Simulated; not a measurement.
# Se4TiZr, PBE: a self-consistent calculation at fixed positions

Program: an electronic-structure code (development build), plane waves with its own PAW datasets. The cell is disordered. It was generated, and needn't be a real material.

## Input

Lengths are in Å, energies in eV and positions fractional. Keys for the starting density, mixing and convergence are left out.

```yaml
crystal:
  lattice:
    - [4.7683, 0.632245, -0.30682]
    - [0.693978, 5.424437, -0.133279]
    - [-0.687623, 0.319503, 5.574686]
  atoms:
    - { symbol: Se, position: [0.307575, 0.099403, 0.531971] }
    - { symbol: Se, position: [0.054319, 0.698195, 0.46134] }
    - { symbol: Ti, position: [0.543482, 0.849392, 0.070187] }
    - { symbol: Se, position: [0.935716, 0.010756, 0.803291] }
    - { symbol: Se, position: [0.732705, 0.23614, 0.359474] }
    - { symbol: Zr, position: [0.154311, 0.441999, 0.004404] }
kpoints:
  mp_grid: { grid: [4, 4, 3], shift: [0.0, 0.0, 0.0] }
magnetization:
  spin_polarized: false
scf:
  occupations: { method: fermi_dirac }
  lower_state_search: "off"
hamiltonian:
  pseudopotentials: { kind: paw }
  xc: pbe
basis:
  ecutwfc: 420
```

## Result

- Free energy: -28558.8065 eV per cell, -4759.8011 eV per atom (its zero depends on the PAW datasets)
- Energy extrapolated to zero smearing: -28558.6898 eV per cell
- Valence electrons: 88
- k-points at the start of the run: 26
- Spin: not polarised

Electrons near each atom are the smooth valence density's integral over a sphere (radii in Å: Se 1.40, Ti 1.40, Zr 1.40). The spheres may overlap, only waves up to 11 Å⁻¹ are summed, and the values aren't ionic charges.

| Atom | Electrons |
|---|---|
| Se 1 | 14.95 |
| Se 2 | 14.91 |
| Ti 3 | 10.49 |
| Se 4 | 15.05 |
| Se 5 | 14.92 |
| Zr 6 | 9.77 |

Long-wave Fourier components of the smooth valence density, as its integral over the cell times exp(-iG·r), in electrons:

| h k l | d, Å | Re | Im |
|---|---|---|---|
| 0 0 1 | 5.526 | -13.2 | -2.77 |
| 0 1 0 | 5.275 | 19.1 | -4.94 |
| 1 0 0 | 4.575 | 14.4 | -2.84 |
| 1 1 0 | 4.022 | 0.90 | 11.3 |
| 0 1 1 | 3.946 | -6.69 | 19.0 |
| 1 0 -1 | 3.901 | -12.7 | -6.41 |
| 0 1 -1 | 3.697 | -3.20 | -5.00 |
| 1 1 -1 | 3.446 | -5.66 | -8.29 |
| 1 0 1 | 3.239 | 1.22 | 15.5 |
| 1 1 1 | 3.088 | -4.40 | -3.37 |
| 1 -1 0 | 3.077 | -9.01 | -1.90 |
| 1 -1 -1 | 2.898 | 11.8 | 10.9 |
| 0 0 2 | 2.763 | 18.3 | 11.6 |
| 0 2 0 | 2.638 | -3.02 | -9.14 |

This state isn't known to be the ground state.
